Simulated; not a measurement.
# S4GaInCd, r2SCAN: a self-consistent calculation at fixed positions

Program: an electronic-structure code (development build), plane waves with its own PAW datasets. The cell is strained, with displaced atoms. It was generated, and needn't be a real material.

## Input

Lengths are in Å, energies in eV and positions fractional. Keys for the starting density, mixing and convergence are left out.

```yaml
crystal:
  lattice:
    - [3.886537, 0.04394, 0.018024]
    - [-1.905216, 3.335528, -0.004191]
    - [0.058584, 0.018093, 12.742541]
  atoms:
    - { symbol: S, position: [0.952501, 0.978175, 0.347815] }
    - { symbol: S, position: [0.257393, 0.68626, 0.083884] }
    - { symbol: Ga, position: [0.256486, 0.651069, 0.282631] }
    - { symbol: In, position: [0.273876, 0.586321, 0.80269] }
    - { symbol: Cd, position: [0.027707, 0.995761, 0.517454] }
    - { symbol: S, position: [0.674277, 0.232711, 0.93145] }
    - { symbol: S, position: [0.266032, 0.622051, 0.609987] }
kpoints:
  mp_grid: { grid: [5, 5, 2], shift: [0.5, 0.5, 0.5] }
magnetization:
  spin_polarized: false
scf:
  occupations: { method: fermi_dirac }
  lower_state_search: "off"
hamiltonian:
  pseudopotentials: { kind: paw }
  xc: r2scan
basis:
  ecutwfc: 500
```

## Result

- Free energy: -21293.9909 eV per cell, -3041.9987 eV per atom (its zero depends on the PAW datasets)
- Energy extrapolated to zero smearing: -21293.9523 eV per cell
- Valence electrons: 70
- k-points at the start of the run: 25
- Spin: not polarised

Electrons near each atom are the smooth valence density's integral over a sphere (radii in Å: S 1.32, Ga 1.40, In 1.40, Cd 1.40). The spheres may overlap, only waves up to 11 Å⁻¹ are summed, and the values aren't ionic charges.

| Atom | Electrons |
|---|---|
| S 1 | 5.63 |
| S 2 | 4.98 |
| Ga 3 | 12.00 |
| In 4 | 11.33 |
| Cd 5 | 19.07 |
| S 6 | 5.06 |
| S 7 | 5.49 |

Long-wave Fourier components of the smooth valence density, as the integral over the cell of the density times exp(-iG·r), in electrons:

| h k l | d, Å | Re | Im |
|---|---|---|---|
| 0 0 1 | 12.742 | -15.3 | 0.04 |
| 0 0 2 | 6.371 | 3.13 | 6.62 |
| 0 0 3 | 4.247 | -10.5 | 10.8 |
| 1 0 0 | 3.397 | 13.8 | -22.8 |
| 0 1 0 | 3.357 | 1.75 | 14.8 |
| 1 -1 0 | 3.330 | -0.84 | 13.7 |
| 1 0 1 | 3.290 | -18.5 | 1.14 |
| 1 0 -1 | 3.274 | -15.5 | 5.78 |
| 0 1 1 | 3.248 | -10.7 | -5.47 |
| 0 1 -1 | 3.244 | -21.0 | -0.07 |
| 1 -1 1 | 3.227 | -19.1 | 4.40 |
| 1 -1 -1 | 3.217 | -16.9 | -0.33 |
| 0 0 4 | 3.186 | 13.7 | -22.9 |
| 1 0 2 | 3.009 | 12.8 | 9.50 |

This state isn't known to be the ground state.
